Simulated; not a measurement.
# ErNiSb, PBE: a self-consistent calculation at fixed positions

Program: an electronic-structure code (development build), plane waves with its own PAW datasets. The cell is strained, with displaced atoms. It was generated, and needn't be a real material.

## Input

Lengths are in Å, energies in eV and positions fractional. Keys for the starting density, mixing and convergence are left out.

```yaml
crystal:
  lattice:
    - [0.011046, 3.194055, 3.128123]
    - [3.257845, -0.048046, 3.187215]
    - [3.189495, 3.184798, 0.020303]
  atoms:
    - { symbol: Er, position: [0.42882, 0.573456, 0.520407] }
    - { symbol: Ni, position: [0.199246, 0.242885, 0.308447] }
    - { symbol: Sb, position: [0.004056, 0.962715, 0.031562] }
kpoints:
  mp_grid: { grid: [5, 5, 5], shift: [0.0, 0.5, 0.0] }
magnetization:
  spin_polarized: false
scf:
  occupations: { method: methfessel_paxton, width: 0.0361 }
  lower_state_search: "off"
hamiltonian:
  pseudopotentials: { kind: paw }
  xc: pbe
basis:
  ecutwfc: 420
```

## Result

- Free energy: -24411.5106 eV per cell, -8137.1702 eV per atom (its zero depends on the PAW datasets)
- Energy extrapolated to zero smearing: -24411.5108 eV per cell
- Valence electrons: 55
- k-points at the start of the run: 63
- Spin: not polarised

Electrons near each atom are the smooth valence density's integral over a sphere (radii in Å: Er 1.40, Ni 1.38, Sb 1.40). The spheres may overlap, only waves up to 11 Å⁻¹ are summed, and the values aren't ionic charges.

| Atom | Electrons |
|---|---|
| Er 1 | 20.14 |
| Ni 2 | 17.68 |
| Sb 3 | 13.26 |

Long-wave Fourier components of the smooth valence density, as its integral over the cell times exp(-iG·r), in electrons:

| h k l | d, Å | Re | Im |
|---|---|---|---|
| 0 1 0 | 3.754 | -3.86 | -5.16 |
| 1 1 1 | 3.680 | -5.79 | 17.3 |
| 1 0 0 | 3.662 | 0.26 | -21.4 |
| 0 0 1 | 3.649 | -11.4 | -13.8 |
| 0 1 1 | 3.217 | 8.64 | -3.64 |
| 1 0 1 | 3.213 | 9.49 | 3.36 |
| 1 1 0 | 3.147 | 11.0 | -3.27 |
| 1 -1 0 | 2.294 | 25.0 | 10.7 |
| 1 2 1 | 2.278 | 27.7 | -4.54 |
| 0 1 -1 | 2.261 | 27.6 | 3.62 |
| 1 1 2 | 2.254 | 28.5 | -8.52 |
| 2 1 1 | 2.235 | 28.5 | 6.91 |
| 1 0 -1 | 2.222 | 24.9 | 14.6 |
| 0 2 1 | 1.961 | 3.30 | 20.1 |

This state isn't known to be the ground state.
